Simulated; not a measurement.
# La2Pt2P2F2, a composed functional: a self-consistent calculation at fixed positions

Program: an electronic-structure code (development build), plane waves with its own PAW datasets. The cell is a known structure type with other elements put in, then strained and with its atoms displaced. It was generated, and needn't be a real material.

## Input

Lengths are in Å, energies in eV and positions fractional. Keys for the starting density, mixing and convergence are left out.

```yaml
crystal:
  lattice:
    - [4.137806, 0.059332, 0.019899]
    - [0.059332, 4.032594, -0.059569]
    - [0.045279, -0.135545, 9.367725]
  atoms:
    - { symbol: La, position: [0.267452, 0.251424, 0.329215] }
    - { symbol: La, position: [0.734958, 0.753829, 0.658598] }
    - { symbol: Pt, position: [0.261775, 0.720384, 0.00426] }
    - { symbol: Pt, position: [0.748486, 0.251569, 0.00972] }
    - { symbol: P, position: [0.736333, 0.789583, 0.145197] }
    - { symbol: P, position: [0.263829, 0.283482, 0.844731] }
    - { symbol: F, position: [0.274785, 0.760889, 0.49662] }
    - { symbol: F, position: [0.75107, 0.217362, 0.509987] }
kpoints:
  mp_grid: { grid: [4, 5, 2], shift: [0.0, 0.5, 0.0] }
magnetization:
  spin_polarized: false
scf:
  occupations: { method: fermi_dirac }
  lower_state_search: "off"
hamiltonian:
  pseudopotentials: { kind: paw }
  xc: { exchange: { rpbe: 0.67, rpw86: 0.33 }, correlation: pbe }
basis:
  ecutwfc: 420
```

## Result

- Free energy: -40824.0056 eV per cell, -5103.0007 eV per atom (its zero depends on the PAW datasets)
- Energy extrapolated to zero smearing: -40823.9162 eV per cell
- Valence electrons: 82
- k-points at the start of the run: 22
- Spin: not polarised

Electrons near each atom are the smooth valence density's integral over a sphere (radii in Å: La 1.40, Pt 1.40, P 1.39, F 0.96). The spheres may overlap, only waves up to 11 Å⁻¹ are summed, and the values aren't ionic charges.

| Atom | Electrons |
|---|---|
| La 1 | 8.14 |
| La 2 | 8.15 |
| Pt 3 | 17.16 |
| Pt 4 | 17.13 |
| P 5 | 4.92 |
| P 6 | 4.70 |
| F 7 | 6.73 |
| F 8 | 6.74 |

Long-wave Fourier components of the smooth valence density, as its integral over the cell times exp(-iG·r), in electrons:

| h k l | d, Å | Re | Im |
|---|---|---|---|
| 0 0 1 | 9.364 | 15.9 | -1.42 |
| 0 0 2 | 4.682 | 32.4 | -3.73 |
| 1 0 0 | 4.136 | -3.87 | 0.09 |
| 0 1 0 | 4.030 | -0.72 | -0.19 |
| 1 0 1 | 3.798 | -5.10 | -0.17 |
| 1 0 -1 | 3.769 | 5.31 | -0.45 |
| 0 1 -1 | 3.742 | 1.07 | 0.09 |
| 0 1 1 | 3.663 | -9.15 | -1.26 |
| 0 0 3 | 3.121 | 16.0 | -1.63 |
| 1 0 2 | 3.116 | 11.4 | 0.78 |
| 0 1 -2 | 3.100 | -9.70 | 1.70 |
| 1 0 -2 | 3.084 | -13.6 | 0.76 |
| 0 1 2 | 3.011 | 7.90 | -0.07 |
| 1 1 0 | 2.930 | 20.8 | 2.05 |

This state isn't known to be the ground state.
